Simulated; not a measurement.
# BrBi2C4Yb, a composed functional: a self-consistent calculation at fixed positions

Program: an electronic-structure code (development build), plane waves with its own PAW datasets. The cell is a known structure type with other elements put in, at an estimated volume. It was generated, and needn't be a real material.

## Input

Lengths are in Å, energies in eV and positions fractional. Keys for the starting density, mixing and convergence are left out.

```yaml
crystal:
  lattice:
    - [3.84018, 0.0, 0.0]
    - [0.0, 3.84018, 0.0]
    - [0.0, 0.0, 9.109314]
  atoms:
    - { symbol: Br, position: [0.0, 0.0, 0.5] }
    - { symbol: Bi, position: [0.5, 0.5, 0.7293] }
    - { symbol: Bi, position: [0.5, 0.5, 0.2707] }
    - { symbol: C, position: [0.5, 0.0, 0.851] }
    - { symbol: C, position: [0.0, 0.5, 0.851] }
    - { symbol: C, position: [0.5, 0.0, 0.149] }
    - { symbol: C, position: [0.0, 0.5, 0.149] }
    - { symbol: Yb, position: [0.0, 0.0, 0.0] }
kpoints:
  mp_grid: { grid: [5, 5, 2], shift: [0.0, 0.0, 0.0] }
magnetization:
  spin_polarized: false
scf:
  occupations: { method: cold, width: 0.2676 }
  lower_state_search: "off"
hamiltonian:
  pseudopotentials: { kind: paw }
  xc: { exchange: rpbe, correlation: none }
basis:
  ecutwfc: 420
```

## Result

- Free energy: -41953.5392 eV per cell, -5244.1924 eV per atom (its zero depends on the PAW datasets)
- Energy extrapolated to zero smearing: -41953.5485 eV per cell
- Valence electrons: 77
- k-points at the start of the run: 12
- Spin: not polarised

Electrons near each atom are the smooth valence density's integral over a sphere (radii in Å: Br 1.40, Bi 1.40, C 1.06, Yb 1.40). The spheres may overlap, only waves up to 11 Å⁻¹ are summed, and the values aren't ionic charges.

| Atom | Electrons |
|---|---|
| Br 1 | 6.11 |
| Bi 2 | 13.05 |
| Bi 3 | 13.05 |
| C 4 | 3.67 |
| C 5 | 3.67 |
| C 6 | 3.67 |
| C 7 | 3.67 |
| Yb 8 | 22.48 |

Long-wave Fourier components of the smooth valence density, as its integral over the cell times exp(-iG·r), in electrons:

| h k l | d, Å | Re | Im |
|---|---|---|---|
| 0 0 1 | 9.109 | 21.8 | 0.00 |
| 0 0 2 | 4.555 | -0.12 | 0.00 |
| 0 1 0 | 3.840 | 3.27 | 0.00 |
| 1 0 0 | 3.840 | 3.27 | 0.00 |
| 0 1 1 | 3.539 | 16.6 | 0.00 |
| 0 1 -1 | 3.539 | 16.6 | 0.00 |
| 1 0 1 | 3.539 | 16.6 | 0.00 |
| 1 0 -1 | 3.539 | 16.6 | 0.00 |
| 0 0 3 | 3.036 | 10.7 | 0.00 |
| 0 1 2 | 2.936 | 33.8 | 0.00 |
| 0 1 -2 | 2.936 | 33.8 | 0.00 |
| 1 0 2 | 2.936 | 33.8 | 0.00 |
| 1 0 -2 | 2.936 | 33.8 | 0.00 |
| 1 1 0 | 2.715 | 23.2 | 0.00 |

This state isn't known to be the ground state.
